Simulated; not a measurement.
# Ir4Se8, r2SCAN: a self-consistent calculation at fixed positions

Program: an electronic-structure code (development build), plane waves with its own PAW datasets. The cell is disordered. It was generated, and needn't be a real material.

## Input

Lengths are in Å, energies in eV and positions fractional. Keys for the starting density, mixing and convergence are left out.

```yaml
crystal:
  lattice:
    - [5.61524, 0.336698, 0.843834]
    - [-0.753279, 6.873701, 0.830339]
    - [0.278757, 1.350035, 5.706195]
  atoms:
    - { symbol: Ir, position: [0.683955, 0.788734, 0.696674] }
    - { symbol: Ir, position: [0.898313, 0.087209, 0.834833] }
    - { symbol: Ir, position: [0.660819, 0.250279, 0.356172] }
    - { symbol: Ir, position: [0.56046, 0.363162, 0.878091] }
    - { symbol: Se, position: [0.185832, 0.254659, 0.391499] }
    - { symbol: Se, position: [0.174594, 0.454321, 0.680462] }
    - { symbol: Se, position: [0.378021, 0.601315, 0.127467] }
    - { symbol: Se, position: [0.372608, 0.007415, 0.882536] }
    - { symbol: Se, position: [0.61041, 0.835332, 0.254247] }
    - { symbol: Se, position: [0.010113, 0.983115, 0.274519] }
    - { symbol: Se, position: [0.935157, 0.577732, 0.337232] }
    - { symbol: Se, position: [0.085884, 0.734223, 0.858798] }
kpoints:
  mp_grid: { grid: [3, 3, 4], shift: [0.5, 0.5, 0.0] }
magnetization:
  spin_polarized: false
scf:
  occupations: { method: gaussian, width: 0.0915 }
  lower_state_search: "off"
hamiltonian:
  pseudopotentials: { kind: paw }
  xc: r2scan
basis:
  ecutwfc: 500
```

## Result

- Free energy: -91608.0725 eV per cell, -7634.0060 eV per atom (its zero depends on the PAW datasets)
- Energy extrapolated to zero smearing: -91608.0549 eV per cell
- Valence electrons: 196
- k-points at the start of the run: 19
- Spin: not polarised

Electrons near each atom are the smooth valence density's integral over a sphere (radii in Å: Ir 1.40, Se 1.40). The spheres may overlap, only waves up to 11 Å⁻¹ are summed, and the values aren't ionic charges.

| Atom | Electrons |
|---|---|
| Ir 1 | 15.92 |
| Ir 2 | 15.92 |
| Ir 3 | 15.70 |
| Ir 4 | 15.78 |
| Se 5 | 15.26 |
| Se 6 | 15.12 |
| Se 7 | 15.37 |
| Se 8 | 15.13 |
| Se 9 | 15.19 |
| Se 10 | 15.19 |
| Se 11 | 15.17 |
| Se 12 | 15.23 |

Long-wave Fourier components of the smooth valence density, as its integral over the cell times exp(-iG·r), in electrons:

| h k l | d, Å | Re | Im |
|---|---|---|---|
| 0 1 0 | 6.517 | 2.65 | 4.85 |
| 1 0 0 | 5.535 | 4.83 | 0.61 |
| 0 0 1 | 5.379 | 6.33 | -1.06 |
| 0 1 1 | 5.127 | 8.94 | 16.4 |
| 1 -1 0 | 4.464 | 10.4 | 12.1 |
| 1 0 1 | 4.392 | -10.8 | -9.75 |
| 1 1 1 | 4.038 | 21.2 | -0.43 |
| 1 1 0 | 4.010 | -1.83 | 17.6 |
| 0 1 -1 | 3.577 | 9.04 | 12.5 |
| 1 -1 -1 | 3.535 | -9.53 | -3.76 |
| 1 0 -1 | 3.480 | -23.3 | -7.85 |
| 0 2 1 | 3.359 | 4.65 | -3.47 |
| 1 -1 1 | 3.344 | -3.22 | -14.8 |
| 0 2 0 | 3.258 | -3.19 | 1.81 |

This state isn't known to be the ground state.
